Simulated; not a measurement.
# ScSi2, a composed functional: a self-consistent calculation at fixed positions

Program: an electronic-structure code (development build), plane waves with its own PAW datasets. The cell is a known structure type with other elements put in, at an estimated volume. It was generated, and needn't be a real material.

## Input

Lengths are in Å, energies in eV and positions fractional. Keys for the starting density, mixing and convergence are left out.

```yaml
crystal:
  lattice:
    - [1.833061, 3.174955, 0.0]
    - [-1.833061, 3.174955, 0.0]
    - [0.0, 0.0, 4.096746]
  atoms:
    - { symbol: Sc, position: [0.0, 0.0, 0.0] }
    - { symbol: Si, position: [0.3333, 0.3334, 0.5] }
    - { symbol: Si, position: [0.6666, 0.6667, 0.5] }
kpoints:
  mp_grid: { grid: [4, 4, 3], shift: [0, 0, 0] }
magnetization:
  spin_polarized: false
scf:
  occupations: { method: cold, width: 0.0135 }
hamiltonian:
  pseudopotentials: { kind: paw }
  xc:
    exchange: hjs_pbesol
    correlation: pbesol
    exx: { coeff: 0.29, omega: 0.269 }
basis:
  ecutwfc: 420
```

## Result

The hybrid ran on the mesh above. Its free energy and density were then corrected to a 6×6×5 mesh, by adding the change that a PBEsol run showed between the two meshes.

- Free energy: -3374.2041 eV per cell, -1124.7347 eV per atom (its zero depends on the PAW datasets)
- Valence electrons: 19
- k-points at the start of the run: 14
- Spin: not polarised

Electrons near each atom are the smooth valence density's integral over a sphere (radii in Å: Sc 1.40, Si 1.40). The spheres may overlap, only waves up to 11 Å⁻¹ are summed, and the values aren't ionic charges.

| Atom | Electrons |
|---|---|
| Sc 1 | 9.53 |
| Si 2 | 4.20 |
| Si 3 | 4.20 |

Long-wave Fourier components of the smooth valence density, as its integral over the cell times exp(-iG·r), in electrons:

| h k l | d, Å | Re | Im |
|---|---|---|---|
| 0 0 1 | 4.097 | 3.71 | 0.00 |
| 1 1 0 | 3.175 | 5.27 | 0.00 |
| 0 1 0 | 3.175 | 5.27 | 0.00 |
| 1 0 0 | 3.175 | 5.27 | 0.00 |
| 1 1 1 | 2.510 | 5.84 | 0.00 |
| 1 1 -1 | 2.510 | 5.84 | 0.00 |
| 0 1 1 | 2.510 | 5.84 | 0.00 |
| 0 1 -1 | 2.510 | 5.84 | 0.00 |
| 1 0 1 | 2.510 | 5.84 | 0.00 |
| 1 0 -1 | 2.510 | 5.84 | 0.00 |
| 0 0 2 | 2.048 | 4.38 | 0.00 |
| 2 1 0 | 1.833 | 3.31 | 0.00 |
| 1 2 0 | 1.833 | 3.31 | 0.00 |
| 1 -1 0 | 1.833 | 3.33 | 0.00 |

This state isn't known to be the ground state.
